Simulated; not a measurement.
# O6V4, a composed functional: a self-consistent calculation at fixed positions

Program: an electronic-structure code (development build), plane waves with its own PAW datasets. The cell is strained, with displaced atoms. It was generated, and needn't be a real material.

## Input

Lengths are in Å, energies in eV and positions fractional. Keys for the starting density, mixing and convergence are left out.

```yaml
crystal:
  lattice:
    - [4.35178669, 2.54133171, -0.00097542]
    - [4.33503396, -2.51252853, 0.00450898]
    - [5.62579694, 0.02375504, -4.67863265]
  atoms:
    - { symbol: O, position: [0.18686571, 0.5089832, 0.24337285] }
    - { symbol: O, position: [0.49196534, 0.81164401, 0.24941667] }
    - { symbol: O, position: [0.80053971, 0.50567484, 0.75234816] }
    - { symbol: O, position: [0.50020369, 0.19001187, 0.74450117] }
    - { symbol: O, position: [0.19958231, 0.79890579, 0.7442459] }
    - { symbol: O, position: [0.81008916, 0.17886209, 0.25247561] }
    - { symbol: V, position: [0.77439549, 0.76305425, 0.95541871], spin: 2.0 }
    - { symbol: V, position: [0.22107342, 0.23142284, 0.55720757], spin: 2.0 }
    - { symbol: V, position: [0.25280702, 0.21805235, 0.04209224], spin: 2.0 }
    - { symbol: V, position: [0.77518602, 0.76684908, 0.45800914], spin: 2.0 }
kpoints:
  mp_grid: { grid: [5, 5, 4], shift: [0.0, 0.5, 0.5] }
magnetization:
  spin_polarized: true
scf:
  occupations: { method: fermi_dirac }
hamiltonian:
  pseudopotentials: { kind: paw }
  xc: { exchange: r2scan, correlation: pbe }
basis:
  ecutwfc: 500
```

## Result

- Free energy: -15080.2282 eV per cell, -1508.0228 eV per atom (its zero depends on the PAW datasets)
- Energy extrapolated to zero smearing: -15080.1916 eV per cell
- Valence electrons: 88
- k-points at the start of the run: 50
- Spin: collinear
- Total spin moment of the cell: about -0.1 μB

Electrons near each atom are the smooth valence density's integral over a sphere (radii in Å: O 0.95, V 1.40). The spheres may overlap, only waves up to 11 Å⁻¹ are summed, and the values aren't ionic charges. The spin moments are the program's own, from other spheres that don't overlap.

| Atom | Electrons | Spin moment, μB |
|---|---|---|
| O 1 | 5.74 | 0.00 |
| O 2 | 5.82 | -0.02 |
| O 3 | 5.84 | -0.01 |
| O 4 | 5.79 | 0.00 |
| O 5 | 6.16 | 0.00 |
| O 6 | 6.18 | -0.01 |
| V 7 | 13.99 | 0.83 |
| V 8 | 13.70 | -0.86 |
| V 9 | 13.90 | -0.86 |
| V 10 | 14.46 | 0.74 |

Long-wave Fourier components of the smooth valence density, as its integral over the cell times exp(-iG·r), in electrons:

| h k l | d, Å | Re | Im |
|---|---|---|---|
| 0 0 1 | 4.681 | 0.13 | 1.08 |
| 1 1 1 | 4.189 | 0.06 | -0.53 |
| 1 0 1 | 4.163 | -1.49 | -0.48 |
| 0 1 1 | 4.136 | 1.24 | -0.94 |
| 1 0 0 | 3.744 | 1.40 | -0.29 |
| 0 1 0 | 3.734 | 2.19 | 0.87 |
| 1 1 2 | 3.634 | -37.4 | 1.26 |
| 1 1 0 | 2.779 | -27.7 | 0.43 |
| 1 0 2 | 2.718 | -12.1 | 1.40 |
| 0 1 2 | 2.707 | -11.2 | -0.29 |
| 1 -1 0 | 2.527 | 16.8 | -1.71 |
| 2 1 2 | 2.518 | -5.29 | -1.18 |
| 1 2 2 | 2.504 | -5.52 | -0.68 |
| 0 1 -1 | 2.382 | -0.40 | 0.60 |

This state isn't known to be the ground state.
